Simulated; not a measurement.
# SiF6Cs2, Hartree-Fock: a self-consistent calculation at fixed positions

Program: an electronic-structure code (development build), plane waves with its own PAW datasets. The cell is a known structure type with other elements put in, at an estimated volume. It was generated, and needn't be a real material.

## Input

Lengths are in Å, energies in eV and positions fractional. Keys for the starting density, mixing and convergence are left out.

```yaml
crystal:
  lattice:
    - [6.296881, 0.0, 0.0]
    - [-3.148441, 5.453262, 0.0]
    - [0.0, 0.0, 4.953721]
  atoms:
    - { symbol: Si, position: [0.0, 0.0, 0.0] }
    - { symbol: F, position: [0.3027, 0.15135, 0.2165] }
    - { symbol: F, position: [0.84865, 0.15135, 0.2165] }
    - { symbol: F, position: [0.84865, 0.6973, 0.2165] }
    - { symbol: F, position: [0.15135, 0.3027, 0.7835] }
    - { symbol: F, position: [0.15135, 0.84865, 0.7835] }
    - { symbol: F, position: [0.6973, 0.84865, 0.7835] }
    - { symbol: Cs, position: [0.3333, 0.6667, 0.30027] }
    - { symbol: Cs, position: [0.6667, 0.3333, 0.69973] }
kpoints:
  mp_grid: { grid: [2, 2, 3], shift: [0, 0, 0] }
magnetization:
  spin_polarized: false
scf:
  occupations: { method: fermi_dirac, width: 0.0437 }
hamiltonian:
  pseudopotentials: { kind: paw }
  xc: hf
basis:
  ecutwfc: 420
```

## Result

The hybrid ran on the mesh above. Its free energy and density were then corrected to a 4×4×4 mesh, by adding the change that a PBE run showed between the two meshes.

- Free energy: -16641.4251 eV per cell, -1849.0472 eV per atom (its zero depends on the PAW datasets)
- Valence electrons: 64
- k-points at the start of the run: 6
- Spin: not polarised

Electrons near each atom are the smooth valence density's integral over a sphere (radii in Å: Si 1.40, F 0.96, Cs 1.40). The spheres may overlap, only waves up to 11 Å⁻¹ are summed, and the values aren't ionic charges.

| Atom | Electrons |
|---|---|
| Si 1 | 3.38 |
| F 2 | 6.78 |
| F 3 | 6.78 |
| F 4 | 6.78 |
| F 5 | 6.78 |
| F 6 | 6.78 |
| F 7 | 6.78 |
| Cs 8 | 6.68 |
| Cs 9 | 6.68 |

Long-wave Fourier components of the smooth valence density, as the integral over the cell of the density times exp(-iG·r), in electrons:

| h k l | d, Å | Re | Im |
|---|---|---|---|
| 0 1 0 | 5.453 | 7.10 | 0.00 |
| 1 0 0 | 5.453 | 7.10 | 0.00 |
| 1 -1 0 | 5.453 | 7.08 | 0.00 |
| 0 0 1 | 4.954 | 6.51 | 0.00 |
| 0 1 1 | 3.667 | 3.27 | 0.00 |
| 0 1 -1 | 3.667 | 5.65 | 0.00 |
| 1 0 1 | 3.667 | 5.65 | 0.00 |
| 1 0 -1 | 3.667 | 3.27 | 0.00 |
| 1 -1 1 | 3.667 | 3.27 | 0.00 |
| 1 -1 -1 | 3.667 | 5.66 | 0.00 |
| 1 1 0 | 3.148 | -3.23 | 0.00 |
| 1 -2 0 | 3.148 | -3.23 | 0.00 |
| 2 -1 0 | 3.148 | -3.23 | 0.00 |
| 0 2 0 | 2.727 | -17.1 | 0.00 |

This state isn't known to be the ground state.
